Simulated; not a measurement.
# Li4Al4O8, BLYP: a self-consistent calculation at fixed positions

Program: an electronic-structure code (development build), plane waves with its own PAW datasets. The cell is strained, with displaced atoms. It was generated, and needn't be a real material.

## Input

Lengths are in Å, energies in eV and positions fractional. Keys for the starting density, mixing and convergence are left out.

```yaml
crystal:
  lattice:
    - [5.201884, -0.092247, -0.048228]
    - [-0.092247, 5.265045, -0.056034]
    - [-0.059106, -0.068673, 6.416417]
  atoms:
    - { symbol: Li, position: [0.76092, 0.781368, 0.97021] }
    - { symbol: Li, position: [0.684398, 0.312099, 0.245233] }
    - { symbol: Li, position: [0.217102, 0.225073, 0.495543] }
    - { symbol: Li, position: [0.277009, 0.663759, 0.755389] }
    - { symbol: Al, position: [0.156217, 0.191673, 0.995452] }
    - { symbol: Al, position: [0.322434, 0.676975, 0.247645] }
    - { symbol: Al, position: [0.804012, 0.819433, 0.493474] }
    - { symbol: Al, position: [0.683489, 0.30847, 0.753995] }
    - { symbol: O, position: [0.354545, 0.272754, 0.766152] }
    - { symbol: O, position: [0.24287, 0.837689, 0.055678] }
    - { symbol: O, position: [0.630349, 0.680239, 0.279064] }
    - { symbol: O, position: [0.79647, 0.187182, 0.531015] }
    - { symbol: O, position: [0.855946, 0.225964, 0.972324] }
    - { symbol: O, position: [0.704254, 0.652954, 0.713058] }
    - { symbol: O, position: [0.162476, 0.775742, 0.475945] }
    - { symbol: O, position: [0.318954, 0.350563, 0.240265] }
kpoints:
  mp_grid: { grid: [4, 4, 3], shift: [0.5, 0.0, 0.0] }
magnetization:
  spin_polarized: false
scf:
  occupations: { method: fermi_dirac }
  lower_state_search: "off"
hamiltonian:
  pseudopotentials: { kind: paw }
  xc: blyp
basis:
  ecutwfc: 420
```

## Result

- Free energy: -7560.8685 eV per cell, -472.5543 eV per atom (its zero depends on the PAW datasets)
- Energy extrapolated to zero smearing: -7560.8685 eV per cell
- Valence electrons: 72
- k-points at the start of the run: 24
- Spin: not polarised

Electrons near each atom are the smooth valence density's integral over a sphere (radii in Å: Li 1.40, Al 1.40, O 0.95). The spheres may overlap, only waves up to 11 Å⁻¹ are summed, and the values aren't ionic charges.

| Atom | Electrons |
|---|---|
| Li 1 | 3.27 |
| Li 2 | 3.52 |
| Li 3 | 3.52 |
| Li 4 | 3.08 |
| Al 5 | 4.03 |
| Al 6 | 5.99 |
| Al 7 | 3.70 |
| Al 8 | 4.80 |
| O 9 | 5.85 |
| O 10 | 5.86 |
| O 11 | 5.94 |
| O 12 | 5.82 |
| O 13 | 5.95 |
| O 14 | 5.86 |
| O 15 | 5.79 |
| O 16 | 5.85 |

Long-wave Fourier components of the smooth valence density, as the integral over the cell of the density times exp(-iG·r), in electrons:

| h k l | d, Å | Re | Im |
|---|---|---|---|
| 0 0 1 | 6.415 | -1.65 | -0.52 |
| 0 1 0 | 5.262 | -4.27 | -1.02 |
| 1 0 0 | 5.199 | -3.66 | -0.71 |
| 0 1 -1 | 4.112 | -2.05 | -2.67 |
| 1 0 -1 | 4.077 | 3.82 | -3.68 |
| 0 1 1 | 4.025 | 4.67 | -0.64 |
| 1 0 1 | 4.002 | -4.60 | 0.46 |
| 1 -1 0 | 3.766 | 5.37 | -0.27 |
| 1 1 0 | 3.634 | 8.29 | -2.65 |
| 1 -1 1 | 3.250 | 0.76 | 1.32 |
| 1 -1 -1 | 3.245 | -2.93 | 1.06 |
| 0 0 2 | 3.207 | -1.29 | -1.05 |
| 1 1 -1 | 3.201 | 0.66 | -1.10 |
| 1 1 1 | 3.124 | -1.22 | -7.03 |

This state isn't known to be the ground state.
